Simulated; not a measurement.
# PbSe, PBE with spin-orbit coupling: a self-consistent calculation at fixed positions

Program: an electronic-structure code (development build), plane waves with its own PAW datasets. The cell matches entry 9000002 of the Crystallography Open Database, at 1.008 times its volume per atom.

## Input

Lengths are in Å, energies in eV and positions fractional. Keys for the starting density, mixing and convergence are left out.

```yaml
crystal:
  lattice:
    - [0.0, 3.07819494, 3.07819494]
    - [3.07819494, 0.0, 3.07819494]
    - [3.07819494, 3.07819494, 0.0]
  atoms:
    - { symbol: Pb, position: [0.0, 0.0, 0.0] }
    - { symbol: Se, position: [0.5, 0.5, 0.5] }
kpoints:
  mp_grid: { grid: [5, 5, 5], shift: [0.0, 0.0, 0.0] }
magnetization:
  noncollinear: true
  spin_orbit: true
scf:
  occupations: { method: gaussian, width: 0.0183 }
hamiltonian:
  pseudopotentials: { kind: paw_fr }
  xc: pbe
basis:
  ecutwfc: 420
```

## Result

- Free energy: -17415.2912 eV per cell, -8707.6456 eV per atom (its zero depends on the PAW datasets)
- Energy extrapolated to zero smearing: -17415.2912 eV per cell
- Valence electrons: 30
- k-points at the start of the run: 10
- Spin: spinor wavefunctions, with every site's spin moment under 0.01 μB

Electrons near each atom are the smooth valence density's integral over a sphere (radii in Å: Pb 1.40, Se 1.40). The spheres may overlap, only waves up to 11 Å⁻¹ are summed, and the values aren't ionic charges.

| Atom | Electrons |
|---|---|
| Pb 1 | 11.90 |
| Se 2 | 14.98 |

Long-wave Fourier components of the smooth valence density, as its integral over the cell times exp(-iG·r), in electrons:

| h k l | d, Å | Re | Im |
|---|---|---|---|
| 0 0 1 | 3.554 | -3.35 | 0.00 |
| 0 1 0 | 3.554 | -3.35 | 0.00 |
| 1 0 0 | 3.554 | -3.35 | 0.00 |
| 1 1 1 | 3.554 | -3.35 | 0.00 |
| 0 1 1 | 3.078 | 18.7 | 0.00 |
| 1 0 1 | 3.078 | 18.7 | 0.00 |
| 1 1 0 | 3.078 | 18.7 | 0.00 |
| 1 2 1 | 2.177 | 13.3 | 0.00 |
| 2 1 1 | 2.177 | 13.3 | 0.00 |
| 0 1 -1 | 2.177 | 13.3 | 0.00 |
| 1 0 -1 | 2.177 | 13.3 | 0.00 |
| 1 1 2 | 2.177 | 13.3 | 0.00 |
| 1 -1 0 | 2.177 | 13.3 | 0.00 |
| 0 1 2 | 1.856 | -3.44 | 0.00 |

This state isn't known to be the ground state.
